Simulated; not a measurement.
# Ni2Co2O8Li2, PBE +U: a self-consistent calculation at fixed positions

Program: an electronic-structure code (development build), plane waves with its own PAW datasets. The cell is a known structure type with other elements put in, at an estimated volume. It was generated, and needn't be a real material.

## Input

Lengths are in Å, energies in eV and positions fractional. Keys for the starting density, mixing and convergence are left out.

```yaml
crystal:
  lattice:
    - [2.73736464, 4.18865434, 0.0]
    - [2.73736464, -4.18865434, 0.0]
    - [0.0, 0.0, -6.06789032]
  atoms:
    - { symbol: Ni, position: [0.851, 0.149, 0.75], spin: 2.0 }
    - { symbol: Ni, position: [0.149, 0.851, 0.25], spin: 2.0 }
    - { symbol: Co, position: [0.5, 0.5, 0.0], spin: 3.0 }
    - { symbol: Co, position: [0.5, 0.5, 0.5], spin: -3.0 }
    - { symbol: O, position: [0.7335, 0.7717, 0.75] }
    - { symbol: O, position: [0.2665, 0.2283, 0.25] }
    - { symbol: O, position: [0.7717, 0.7335, 0.25] }
    - { symbol: O, position: [0.2283, 0.2665, 0.75] }
    - { symbol: O, position: [0.2584, 0.7416, 0.4686] }
    - { symbol: O, position: [0.7416, 0.2584, 0.9686] }
    - { symbol: O, position: [0.7416, 0.2584, 0.5314] }
    - { symbol: O, position: [0.2584, 0.7416, 0.0314] }
    - { symbol: Li, position: [0.1641, 0.8359, 0.75] }
    - { symbol: Li, position: [0.8359, 0.1641, 0.25] }
kpoints:
  mp_grid: { grid: [4, 4, 3], shift: [0.0, 0.0, 0.5] }
magnetization:
  spin_polarized: true
scf:
  occupations: { method: fermi_dirac, width: 0.014 }
hamiltonian:
  pseudopotentials: { kind: paw }
  xc: pbe
  hubbard:
    projectors: atomic
    sites:
      - { species: Co, l: d, u_eff: 4.92 }
      - { species: Ni, l: d, u_eff: 3.41 }
basis:
  ecutwfc: 420
```

## Result

- Free energy: -26863.3167 eV per cell, -1918.8083 eV per atom (its zero depends on the PAW datasets)
- Energy extrapolated to zero smearing: -26863.3144 eV per cell
- Valence electrons: 124
- k-points at the start of the run: 26 (the crystal's symmetry wasn't imposed)
- Spin: collinear
- Total spin moment of the cell: about 2.2 μB

Electrons near each atom are the smooth valence density's integral over a sphere (radii in Å: Ni 1.38, Co 1.39, O 0.95, Li 1.40). The spheres may overlap, only waves up to 11 Å⁻¹ are summed, and the values aren't ionic charges. The spin moments are the program's own, from other spheres that don't overlap.

| Atom | Electrons | Spin moment, μB |
|---|---|---|
| Ni 1 | 20.37 | 0.69 |
| Ni 2 | 20.37 | 0.69 |
| Co 3 | 16.63 | 2.35 |
| Co 4 | 16.65 | -2.42 |
| O 5 | 5.68 | 0.06 |
| O 6 | 5.68 | 0.06 |
| O 7 | 5.68 | 0.09 |
| O 8 | 5.68 | 0.09 |
| O 9 | 5.74 | 0.14 |
| O 10 | 5.74 | -0.03 |
| O 11 | 5.74 | 0.14 |
| O 12 | 5.74 | -0.03 |
| Li 13 | 3.69 | 0.00 |
| Li 14 | 3.69 | 0.00 |

Long-wave Fourier components of the smooth valence density, as its integral over the cell times exp(-iG·r), in electrons:

| h k l | d, Å | Re | Im |
|---|---|---|---|
| 0 1 0 | 4.583 | -9.04 | 0.00 |
| 1 0 0 | 4.583 | -9.04 | 0.00 |
| 1 -1 0 | 4.189 | 16.7 | 0.00 |
| 0 1 1 | 3.657 | 23.6 | 0.00 |
| 0 1 -1 | 3.657 | -23.6 | 0.00 |
| 1 0 1 | 3.657 | -23.6 | 0.00 |
| 1 0 -1 | 3.657 | 23.7 | 0.00 |
| 1 -1 1 | 3.447 | -27.6 | 0.00 |
| 1 -1 -1 | 3.447 | 27.6 | 0.00 |
| 0 0 2 | 3.034 | -7.06 | 0.00 |
| 1 1 0 | 2.737 | 52.5 | 0.00 |
| 0 1 2 | 2.530 | -39.9 | 0.00 |
| 0 1 -2 | 2.530 | -39.9 | 0.00 |
| 1 0 2 | 2.530 | -39.9 | 0.00 |

This state isn't known to be the ground state.
